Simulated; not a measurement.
# Nb2O8Tb2, r2SCAN: a self-consistent calculation at fixed positions

Program: an electronic-structure code (development build), plane waves with its own PAW datasets. The cell is disordered. It was generated, and needn't be a real material.

## Input

Lengths are in Å, energies in eV and positions fractional. Keys for the starting density, mixing and convergence are left out.

```yaml
crystal:
  lattice:
    - [5.545658, 0.764561, 0.986666]
    - [-0.849817, 5.713205, -0.740052]
    - [-0.993713, 0.519233, 5.285435]
  atoms:
    - { symbol: Nb, position: [0.76236, 0.513084, 0.209511] }
    - { symbol: Nb, position: [0.704331, 0.011791, 0.178589] }
    - { symbol: O, position: [0.383672, 0.182807, 0.401031] }
    - { symbol: O, position: [0.515615, 0.92678, 0.571921] }
    - { symbol: O, position: [0.397133, 0.666737, 0.702729] }
    - { symbol: O, position: [0.513807, 0.406866, 0.586568] }
    - { symbol: O, position: [0.377487, 0.62725, 0.360133] }
    - { symbol: O, position: [0.658492, 0.285089, 0.845648] }
    - { symbol: O, position: [0.136023, 0.438783, 0.444741] }
    - { symbol: O, position: [0.968914, 0.180823, 0.509801] }
    - { symbol: Tb, position: [0.951996, 0.769205, 0.706836] }
    - { symbol: Tb, position: [0.203586, 0.277084, 0.930845] }
kpoints:
  mp_grid: { grid: [3, 3, 4], shift: [0.0, 0.0, 0.5] }
magnetization:
  spin_polarized: false
scf:
  occupations: { method: fermi_dirac }
  lower_state_search: standard
hamiltonian:
  pseudopotentials: { kind: paw }
  xc: r2scan
basis:
  ecutwfc: 500
```

## Result

- Free energy: -33556.0615 eV per cell, -2796.3385 eV per atom (its zero depends on the PAW datasets)
- Energy extrapolated to zero smearing: -33555.8331 eV per cell
- Valence electrons: 112
- k-points at the start of the run: 18
- Spin: not polarised

Electrons near each atom are the smooth valence density's integral over a sphere (radii in Å: Nb 1.40, O 0.95, Tb 1.40). The spheres may overlap, only waves up to 11 Å⁻¹ are summed, and the values aren't ionic charges.

| Atom | Electrons |
|---|---|
| Nb 1 | 10.98 |
| Nb 2 | 10.96 |
| O 3 | 5.40 |
| O 4 | 5.38 |
| O 5 | 5.43 |
| O 6 | 5.38 |
| O 7 | 5.42 |
| O 8 | 5.47 |
| O 9 | 5.44 |
| O 10 | 5.48 |
| Tb 11 | 16.69 |
| Tb 12 | 16.64 |

Long-wave Fourier components of the smooth valence density, as its integral over the cell times exp(-iG·r), in electrons:

| h k l | d, Å | Re | Im |
|---|---|---|---|
| 0 1 0 | 5.820 | -8.67 | -9.10 |
| 1 0 0 | 5.681 | 0.49 | 1.79 |
| 0 0 1 | 5.403 | -9.46 | 8.48 |
| 1 -1 0 | 4.133 | 11.8 | 3.90 |
| 1 1 0 | 4.001 | -11.4 | 12.4 |
| 0 1 -1 | 3.966 | 8.22 | -12.8 |
| 0 1 1 | 3.954 | -5.95 | -11.0 |
| 1 0 1 | 3.921 | 14.9 | 11.8 |
| 1 0 -1 | 3.909 | -5.25 | -6.23 |
| 1 -1 1 | 3.290 | 14.1 | 6.50 |
| 1 -1 -1 | 3.276 | -2.78 | -10.2 |
| 1 1 1 | 3.216 | -17.6 | 1.66 |
| 1 1 -1 | 3.215 | 1.59 | -5.25 |
| 0 2 0 | 2.910 | -14.0 | 1.93 |

This state isn't known to be the ground state.
